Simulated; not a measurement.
# SiOCCl2H4, PBE: a self-consistent calculation at fixed positions

Program: an electronic-structure code (development build), plane waves with its own PAW datasets. The system is an isolated atom, molecule or cluster in a periodic box.

## Input

Lengths are in Å, energies in eV and positions fractional. Keys for the starting density, mixing and convergence are left out.

```yaml
crystal:
  lattice:
    - [13.584621, 0.0, 0.0]
    - [0.0, 12.665227, 0.0]
    - [0.0, 0.0, 13.13888]
  atoms:
    - { symbol: Si, position: [0.424779934, 0.452619581, 0.462264168] }
    - { symbol: O, position: [0.552499388, 0.47162589, 0.481428519] }
    - { symbol: C, position: [0.56141002, 0.534969099, 0.568878101] }
    - { symbol: Cl, position: [0.358658705, 0.604456652, 0.431340517] }
    - { symbol: H, position: [0.412941991, 0.387164557, 0.370826331] }
    - { symbol: Cl, position: [0.360835225, 0.384694448, 0.588576118] }
    - { symbol: H, position: [0.641341295, 0.547010362, 0.580317733] }
    - { symbol: H, position: [0.533413583, 0.615305552, 0.550130231] }
    - { symbol: H, position: [0.529888528, 0.501004041, 0.629173669] }
kpoints:
  mp_grid: { grid: [1, 1, 1], shift: [0.0, 0.0, 0.0] }
magnetization:
  spin_polarized: false
scf:
  occupations: { method: fermi_dirac }
  lower_state_search: "off"
hamiltonian:
  pseudopotentials: { kind: paw }
  xc: pbe
basis:
  ecutwfc: 420
```

## Result

- Free energy: -3679.9646 eV per cell, -408.8850 eV per atom (its zero depends on the PAW datasets)
- Energy extrapolated to zero smearing: -3679.9646 eV per cell
- Valence electrons: 32
- k-points at the start of the run: 1
- Spin: not polarised

Electrons near each atom are the smooth valence density's integral over a sphere (radii in Å: Si 1.40, O 0.95, C 1.06, Cl 1.28, H 0.66). The spheres may overlap, only waves up to 11 Å⁻¹ are summed, and the values aren't ionic charges.

| Atom | Electrons |
|---|---|
| Si 1 | 4.30 |
| O 2 | 5.86 |
| C 3 | 4.88 |
| Cl 4 | 6.22 |
| H 5 | 0.72 |
| Cl 6 | 6.27 |
| H 7 | 0.86 |
| H 8 | 0.86 |
| H 9 | 1.01 |

Long-wave Fourier components of the smooth valence density, as its integral over the cell times exp(-iG·r), in electrons:

| h k l | d, Å | Re | Im |
|---|---|---|---|
| 1 0 0 | 13.585 | -24.4 | -8.11 |
| 0 0 1 | 13.139 | -28.0 | 1.53 |
| 0 1 0 | 12.665 | -26.8 | -1.30 |
| 1 0 1 | 9.444 | 20.4 | 5.36 |
| 1 0 -1 | 9.444 | 22.6 | 7.80 |
| 1 1 0 | 9.264 | 19.7 | 6.41 |
| 1 -1 0 | 9.264 | 22.1 | 4.24 |
| 0 1 1 | 9.118 | 26.1 | -0.41 |
| 0 1 -1 | 9.118 | 21.1 | 2.18 |
| 1 1 1 | 7.571 | -17.7 | -6.88 |
| 1 1 -1 | 7.571 | -17.6 | -3.21 |
| 1 -1 1 | 7.571 | -17.0 | 0.53 |
| 1 -1 -1 | 7.571 | -21.6 | -7.45 |
| 2 0 0 | 6.792 | 8.32 | 7.59 |

This state isn't known to be the ground state.
